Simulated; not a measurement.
# O8Hg2Se2La2Cu8P6, PBE: a self-consistent calculation at fixed positions

Program: an electronic-structure code (development build), plane waves with its own PAW datasets. The cell is a stack of two films. It was generated, and needn't be a real material.

## Input

Lengths are in Å, energies in eV and positions fractional. Keys for the starting density, mixing and convergence are left out.

```yaml
crystal:
  lattice:
    - [7.401473, 0.21406, -0.044212]
    - [0.186522, 6.490555, 0.070125]
    - [-0.063494, 0.115576, 10.421163]
  atoms:
    - { symbol: O, position: [0.106643, 0.777137, 0.260452] }
    - { symbol: O, position: [0.518963, 0.256488, 0.307055] }
    - { symbol: Hg, position: [0.820027, 0.779648, 0.167988] }
    - { symbol: Hg, position: [0.408879, 0.278093, 0.092995] }
    - { symbol: O, position: [0.489018, 0.798981, 0.254555] }
    - { symbol: O, position: [0.048739, 0.286209, 0.232356] }
    - { symbol: Se, position: [0.298537, 0.771519, 0.136847] }
    - { symbol: Se, position: [0.902594, 0.253677, 0.09847] }
    - { symbol: O, position: [0.764981, 0.442276, 0.094487] }
    - { symbol: O, position: [0.304932, 0.576161, 0.041374] }
    - { symbol: O, position: [0.759117, 0.075223, 0.090696] }
    - { symbol: O, position: [0.317251, 0.986048, 0.044598] }
    - { symbol: La, position: [0.430793, 0.676394, 0.482268] }
    - { symbol: La, position: [0.392515, 0.16428, 0.747256] }
    - { symbol: Cu, position: [0.084245, 0.903253, 0.882055] }
    - { symbol: Cu, position: [0.079093, 0.87899, 0.602643] }
    - { symbol: Cu, position: [0.078613, 0.43873, 0.590518] }
    - { symbol: Cu, position: [0.072556, 0.438286, 0.882021] }
    - { symbol: Cu, position: [0.726355, 0.377616, 0.866687] }
    - { symbol: Cu, position: [0.747529, 0.385528, 0.601653] }
    - { symbol: Cu, position: [0.746634, 0.946588, 0.628847] }
    - { symbol: Cu, position: [0.722724, 0.919783, 0.872904] }
    - { symbol: P, position: [0.242535, 0.13782, 0.467495] }
    - { symbol: P, position: [0.249934, 0.668273, 0.743192] }
    - { symbol: P, position: [0.567155, 0.656038, 0.74838] }
    - { symbol: P, position: [0.568106, 0.164583, 0.482404] }
    - { symbol: P, position: [0.876629, 0.653858, 0.477814] }
    - { symbol: P, position: [0.935785, 0.152025, 0.728872] }
kpoints:
  mp_grid: { grid: [3, 3, 2], shift: [0.0, 0.0, 0.0] }
magnetization:
  spin_polarized: false
scf:
  occupations: { method: fermi_dirac }
  lower_state_search: "off"
hamiltonian:
  pseudopotentials: { kind: paw }
  xc: pbe
basis:
  ecutwfc: 420
```

## Result

- Free energy: -113124.9191 eV per cell, -4040.1757 eV per atom (its zero depends on the PAW datasets)
- Energy extrapolated to zero smearing: -113124.7676 eV per cell
- Valence electrons: 324
- k-points at the start of the run: 10
- Spin: not polarised

Electrons near each atom are the smooth valence density's integral over a sphere (radii in Å: O 0.95, Hg 1.40, Se 1.40, La 1.40, Cu 1.40, P 1.39). The spheres may overlap, only waves up to 11 Å⁻¹ are summed, and the values aren't ionic charges.

| Atom | Electrons |
|---|---|
| O 1 | 5.48 |
| O 2 | 5.46 |
| Hg 3 | 18.45 |
| Hg 4 | 18.53 |
| O 5 | 5.55 |
| O 6 | 5.55 |
| Se 7 | 16.87 |
| Se 8 | 17.60 |
| O 9 | 5.91 |
| O 10 | 5.81 |
| O 11 | 5.84 |
| O 12 | 5.74 |
| La 13 | 8.15 |
| La 14 | 8.17 |
| Cu 15 | 18.33 |
| Cu 16 | 18.67 |
| Cu 17 | 18.58 |
| Cu 18 | 18.23 |
| Cu 19 | 18.37 |
| Cu 20 | 18.70 |
| Cu 21 | 18.74 |
| Cu 22 | 18.29 |
| P 23 | 4.23 |
| P 24 | 4.65 |
| P 25 | 4.53 |
| P 26 | 4.59 |
| P 27 | 4.35 |
| P 28 | 4.66 |

Long-wave Fourier components of the smooth valence density, as its integral over the cell times exp(-iG·r), in electrons:

| h k l | d, Å | Re | Im |
|---|---|---|---|
| 0 0 1 | 10.419 | 36.9 | 37.5 |
| 1 0 0 | 7.392 | 36.7 | 24.7 |
| 0 1 0 | 6.481 | 5.02 | -1.96 |
| 1 0 -1 | 6.066 | 19.8 | -29.5 |
| 1 0 1 | 5.992 | -22.3 | 27.1 |
| 0 1 1 | 5.559 | 14.2 | -8.37 |
| 0 1 -1 | 5.449 | -4.40 | -12.4 |
| 0 0 2 | 5.209 | 9.64 | -62.2 |
| 1 1 0 | 5.019 | 13.9 | 16.2 |
| 1 -1 0 | 4.739 | -23.8 | -2.96 |
| 1 1 1 | 4.537 | -2.30 | 5.17 |
| 1 1 -1 | 4.507 | 11.6 | -2.61 |
| 1 -1 -1 | 4.355 | 1.59 | 10.2 |
| 1 0 -2 | 4.285 | -0.51 | -1.30 |

This state isn't known to be the ground state.
